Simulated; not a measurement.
# MgCNi3, RPBE: a self-consistent calculation at fixed positions

Program: an electronic-structure code (development build), plane waves with its own PAW datasets. The cell matches entry 1100063 of the Crystallography Open Database, at 1.026 times its volume per atom.

## Input

Lengths are in Å, energies in eV and positions fractional. Keys for the starting density, mixing and convergence are left out.

```yaml
crystal:
  lattice:
    - [3.841197, 0.0, 0.0]
    - [0.0, 3.841197, 0.0]
    - [0.0, 0.0, 3.841197]
  atoms:
    - { symbol: Mg, position: [0.0, 0.0, 0.0] }
    - { symbol: C, position: [0.5, 0.5, 0.5] }
    - { symbol: Ni, position: [0.0, 0.5, 0.5] }
    - { symbol: Ni, position: [0.5, 0.0, 0.5] }
    - { symbol: Ni, position: [0.5, 0.5, 0.0] }
kpoints:
  mp_grid: { grid: [5, 5, 5], shift: [0.0, 0.0, 0.0] }
magnetization:
  spin_polarized: false
scf:
  occupations: { method: fermi_dirac }
  lower_state_search: "off"
hamiltonian:
  pseudopotentials: { kind: paw }
  xc: rpbe
basis:
  ecutwfc: 420
```

## Result

- Free energy: -19713.7070 eV per cell, -3942.7414 eV per atom (its zero depends on the PAW datasets)
- Energy extrapolated to zero smearing: -19713.6372 eV per cell
- Valence electrons: 68
- k-points at the start of the run: 10
- Spin: not polarised

Electrons near each atom are the smooth valence density's integral over a sphere (radii in Å: Mg 1.40, C 1.06, Ni 1.38). The spheres may overlap, only waves up to 11 Å⁻¹ are summed, and the values aren't ionic charges.

| Atom | Electrons |
|---|---|
| Mg 1 | 9.21 |
| C 2 | 4.07 |
| Ni 3 | 18.16 |
| Ni 4 | 18.16 |
| Ni 5 | 18.16 |

Long-wave Fourier components of the smooth valence density, as its integral over the cell times exp(-iG·r), in electrons:

| h k l | d, Å | Re | Im |
|---|---|---|---|
| 0 0 1 | 3.841 | -10.0 | 0.00 |
| 0 1 0 | 3.841 | -10.0 | 0.00 |
| 1 0 0 | 3.841 | -10.0 | 0.00 |
| 0 1 1 | 2.716 | -4.13 | 0.00 |
| 0 1 -1 | 2.716 | -4.13 | 0.00 |
| 1 0 1 | 2.716 | -4.13 | 0.00 |
| 1 0 -1 | 2.716 | -4.13 | 0.00 |
| 1 1 0 | 2.716 | -4.13 | 0.00 |
| 1 -1 0 | 2.716 | -4.13 | 0.00 |
| 1 1 1 | 2.218 | 38.6 | 0.00 |
| 1 1 -1 | 2.218 | 38.6 | 0.00 |
| 1 -1 1 | 2.218 | 38.6 | 0.00 |
| 1 -1 -1 | 2.218 | 38.6 | 0.00 |
| 0 0 2 | 1.921 | 37.0 | 0.00 |

This state isn't known to be the ground state.
